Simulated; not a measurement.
# I6Cu4Cs2, PBE with spin-orbit coupling: a self-consistent calculation at fixed positions

Program: an electronic-structure code (development build), plane waves with its own PAW datasets. The cell is strained, with displaced atoms. It was generated, and needn't be a real material.

## Input

Lengths are in Å, energies in eV and positions fractional. Keys for the starting density, mixing and convergence are left out.

```yaml
crystal:
  lattice:
    - [5.188448, 6.42784, -0.216673]
    - [5.252203, -6.478783, 0.015668]
    - [0.116183, 0.107308, -6.021775]
  atoms:
    - { symbol: I, position: [0.611234, 0.827747, 0.732799] }
    - { symbol: I, position: [0.389074, 0.167814, 0.250923] }
    - { symbol: I, position: [0.834657, 0.596993, 0.23851] }
    - { symbol: I, position: [0.162594, 0.422777, 0.763063] }
    - { symbol: I, position: [0.101813, 0.868166, 0.723795] }
    - { symbol: I, position: [0.881452, 0.123406, 0.258518] }
    - { symbol: Cu, position: [0.82793, 0.849286, 0.980053] }
    - { symbol: Cu, position: [0.11922, 0.142805, 0.488159] }
    - { symbol: Cu, position: [0.146483, 0.177549, 0.054806] }
    - { symbol: Cu, position: [0.868943, 0.854887, 0.528197] }
    - { symbol: Cs, position: [0.682217, 0.334443, 0.760815] }
    - { symbol: Cs, position: [0.332488, 0.68074, 0.236762] }
kpoints:
  mp_grid: { grid: [3, 3, 3], shift: [0.5, 0.5, 0.5] }
magnetization:
  noncollinear: true
  spin_orbit: true
scf:
  occupations: { method: fermi_dirac }
hamiltonian:
  pseudopotentials: { kind: paw_fr }
  xc: pbe
basis:
  ecutwfc: 420
```

## Result

- Free energy: -82953.9999 eV per cell, -6912.8333 eV per atom (its zero depends on the PAW datasets)
- Energy extrapolated to zero smearing: -82953.9999 eV per cell
- Valence electrons: 196
- k-points at the start of the run: 14
- Spin: spinor wavefunctions, with every site's spin moment under 0.01 μB

Electrons near each atom are the smooth valence density's integral over a sphere (radii in Å: I 1.40, Cu 1.40, Cs 1.40). The spheres may overlap, only waves up to 11 Å⁻¹ are summed, and the values aren't ionic charges.

| Atom | Electrons |
|---|---|
| I 1 | 15.27 |
| I 2 | 15.22 |
| I 3 | 15.16 |
| I 4 | 15.13 |
| I 5 | 15.26 |
| I 6 | 15.24 |
| Cu 7 | 18.59 |
| Cu 8 | 18.59 |
| Cu 9 | 18.66 |
| Cu 10 | 18.87 |
| Cs 11 | 6.67 |
| Cs 12 | 6.69 |

Long-wave Fourier components of the smooth valence density, as its integral over the cell times exp(-iG·r), in electrons:

| h k l | d, Å | Re | Im |
|---|---|---|---|
| 0 1 0 | 8.156 | 44.3 | 1.39 |
| 1 0 0 | 8.070 | 54.7 | 4.26 |
| 1 -1 0 | 6.450 | 70.8 | 6.81 |
| 0 0 1 | 6.016 | -2.45 | -2.20 |
| 1 1 0 | 5.217 | -31.0 | 1.94 |
| 1 0 1 | 4.949 | -2.98 | 1.40 |
| 0 1 1 | 4.859 | -38.4 | -5.46 |
| 0 1 -1 | 4.824 | 20.6 | -0.35 |
| 1 0 -1 | 4.706 | -10.3 | 1.07 |
| 1 -1 1 | 4.481 | -18.4 | 2.01 |
| 1 -1 -1 | 4.322 | 14.2 | 7.08 |
| 0 2 0 | 4.078 | -31.0 | 1.16 |
| 2 0 0 | 4.035 | -21.7 | -1.39 |
| 1 1 1 | 4.019 | -28.4 | 3.01 |

This state isn't known to be the ground state.
